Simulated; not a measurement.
# Co2Al4O8, a composed functional: a self-consistent calculation at fixed positions

Program: an electronic-structure code (development build), plane waves with its own PAW datasets. The cell is a known structure type with other elements put in, at an estimated volume. It was generated, and needn't be a real material.

## Input

Lengths are in Å, energies in eV and positions fractional. Keys for the starting density, mixing and convergence are left out.

```yaml
crystal:
  lattice:
    - [0.0, 4.04609, 4.04609]
    - [4.04609, 0.0, 4.04609]
    - [4.04609, 4.04609, 0.0]
  atoms:
    - { symbol: Co, position: [0.0, 0.0, 0.0] }
    - { symbol: Co, position: [0.25, 0.25, 0.25] }
    - { symbol: Al, position: [0.625, 0.625, 0.625] }
    - { symbol: Al, position: [0.125, 0.625, 0.625] }
    - { symbol: Al, position: [0.625, 0.625, 0.125] }
    - { symbol: Al, position: [0.625, 0.125, 0.625] }
    - { symbol: O, position: [0.3855, 0.3855, 0.3855] }
    - { symbol: O, position: [0.4065, 0.8645, 0.8645] }
    - { symbol: O, position: [0.3855, 0.3855, 0.8435] }
    - { symbol: O, position: [0.8645, 0.4065, 0.8645] }
    - { symbol: O, position: [0.8435, 0.3855, 0.3855] }
    - { symbol: O, position: [0.8645, 0.8645, 0.8645] }
    - { symbol: O, position: [0.3855, 0.8435, 0.3855] }
    - { symbol: O, position: [0.8645, 0.8645, 0.4065] }
kpoints:
  mp_grid: { grid: [4, 4, 4], shift: [0.0, 0.0, 0.0] }
magnetization:
  spin_polarized: false
scf:
  occupations: { method: methfessel_paxton, width: 0.2428 }
  lower_state_search: "off"
hamiltonian:
  pseudopotentials: { kind: paw }
  xc: { exchange: rpw86, correlation: lyp }
basis:
  ecutwfc: 420
```

## Result

- Free energy: -17105.2827 eV per cell, -1221.8059 eV per atom (its zero depends on the PAW datasets)
- Energy extrapolated to zero smearing: -17105.2725 eV per cell
- Valence electrons: 94
- k-points at the start of the run: 8
- Spin: not polarised

Electrons near each atom are the smooth valence density's integral over a sphere (radii in Å: Co 1.39, Al 1.40, O 0.95). The spheres may overlap, only waves up to 11 Å⁻¹ are summed, and the values aren't ionic charges.

| Atom | Electrons |
|---|---|
| Co 1 | 17.23 |
| Co 2 | 17.23 |
| Al 3 | 3.53 |
| Al 4 | 3.53 |
| Al 5 | 3.53 |
| Al 6 | 3.53 |
| O 7 | 5.87 |
| O 8 | 5.87 |
| O 9 | 5.87 |
| O 10 | 5.87 |
| O 11 | 5.87 |
| O 12 | 5.87 |
| O 13 | 5.87 |
| O 14 | 5.87 |

Long-wave Fourier components of the smooth valence density, as its integral over the cell times exp(-iG·r), in electrons:

| h k l | d, Å | Re | Im |
|---|---|---|---|
| 0 0 1 | 4.672 | 9.69 | -9.69 |
| 0 1 0 | 4.672 | 9.69 | -9.69 |
| 1 0 0 | 4.672 | 9.69 | -9.69 |
| 1 1 1 | 4.672 | 9.69 | 9.69 |
| 0 1 -1 | 2.861 | 25.0 | 0.00 |
| 1 0 -1 | 2.861 | 25.0 | 0.00 |
| 1 1 2 | 2.861 | 25.0 | 0.00 |
| 1 2 1 | 2.861 | 25.0 | 0.00 |
| 1 -1 0 | 2.861 | 25.0 | 0.00 |
| 2 1 1 | 2.861 | 25.0 | 0.00 |
| 0 1 2 | 2.440 | 10.6 | 10.6 |
| 0 2 1 | 2.440 | 10.6 | 10.6 |
| 1 0 2 | 2.440 | 10.6 | 10.6 |
| 1 1 -1 | 2.440 | 10.6 | -10.6 |

This state isn't known to be the ground state.
